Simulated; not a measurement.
# S8Lu4Ni3, a composed functional: a self-consistent calculation at fixed positions

Program: an electronic-structure code (development build), plane waves with its own PAW datasets. The cell is a crystal's, with a point defect. It was generated, and needn't be a real material.

## Input

Lengths are in Å, energies in eV and positions fractional. Keys for the starting density, mixing and convergence are left out.

```yaml
crystal:
  lattice:
    - [13.063134, -0.003769, 0.214422]
    - [-0.001121, 3.876458, 0.100207]
    - [0.101773, 0.159951, 6.190664]
  atoms:
    - { symbol: S, position: [0.465191, 0.233195, 0.760732] }
    - { symbol: S, position: [0.041091, 0.755738, 0.260773] }
    - { symbol: S, position: [0.962847, 0.260786, 0.734984] }
    - { symbol: S, position: [0.537813, 0.762529, 0.23675] }
    - { symbol: S, position: [0.291095, 0.237584, 0.233291] }
    - { symbol: S, position: [0.20551, 0.764744, 0.717117] }
    - { symbol: S, position: [0.790098, 0.244495, 0.270088] }
    - { symbol: S, position: [0.710096, 0.746635, 0.767781] }
    - { symbol: Lu, position: [0.13867, 0.230725, 0.478616] }
    - { symbol: Lu, position: [0.364697, 0.743916, 0.992109] }
    - { symbol: Lu, position: [0.633724, 0.263032, 0.016196] }
    - { symbol: Lu, position: [0.869485, 0.738349, 0.502497] }
    - { symbol: Ni, position: [0.057396, 0.745528, 0.889663] }
    - { symbol: Ni, position: [0.945798, 0.258357, 0.102555] }
    - { symbol: Ni, position: [0.556894, 0.753603, 0.609667] }
kpoints:
  mp_grid: { grid: [2, 5, 3], shift: [0.5, 0.5, 0.5] }
magnetization:
  spin_polarized: false
scf:
  occupations: { method: methfessel_paxton, width: 0.0393 }
  lower_state_search: "off"
hamiltonian:
  pseudopotentials: { kind: paw }
  xc:
    exchange: { pbe: { weight: 1.0, kappa: 0.966, mu: 0.1274 } }
    correlation: pbesol
basis:
  ecutwfc: 420
```

## Result

- Free energy: -83004.8132 eV per cell, -5533.6542 eV per atom (its zero depends on the PAW datasets)
- Energy extrapolated to zero smearing: -83004.8128 eV per cell
- Valence electrons: 202
- k-points at the start of the run: 15
- Spin: not polarised

Electrons near each atom are the smooth valence density's integral over a sphere (radii in Å: S 1.32, Lu 1.40, Ni 1.38). The spheres may overlap, only waves up to 11 Å⁻¹ are summed, and the values aren't ionic charges.

| Atom | Electrons |
|---|---|
| S 1 | 5.36 |
| S 2 | 5.47 |
| S 3 | 5.45 |
| S 4 | 5.39 |
| S 5 | 5.44 |
| S 6 | 5.51 |
| S 7 | 5.46 |
| S 8 | 5.47 |
| Lu 9 | 23.03 |
| Lu 10 | 22.87 |
| Lu 11 | 22.94 |
| Lu 12 | 22.95 |
| Ni 13 | 17.64 |
| Ni 14 | 17.59 |
| Ni 15 | 17.48 |

Long-wave Fourier components of the smooth valence density, as its integral over the cell times exp(-iG·r), in electrons:

| h k l | d, Å | Re | Im |
|---|---|---|---|
| 1 0 0 | 13.058 | 16.6 | 4.87 |
| 2 0 0 | 6.529 | 27.8 | -11.9 |
| 0 0 1 | 6.182 | 12.7 | 7.21 |
| 1 0 1 | 5.660 | -20.9 | -13.6 |
| 1 0 -1 | 5.518 | -26.7 | 6.20 |
| 2 0 1 | 4.564 | 23.9 | 16.1 |
| 2 0 -1 | 4.417 | -3.66 | -1.04 |
| 3 0 0 | 4.353 | 7.44 | 15.9 |
| 0 1 0 | 3.873 | -1.01 | 15.0 |
| 1 -1 0 | 3.715 | -5.09 | 8.83 |
| 1 1 0 | 3.711 | 4.96 | -17.0 |
| 3 0 1 | 3.615 | 86.8 | -15.7 |
| 3 0 -1 | 3.505 | 70.0 | -8.27 |
| 0 1 1 | 3.361 | -36.4 | -11.8 |

This state isn't known to be the ground state.
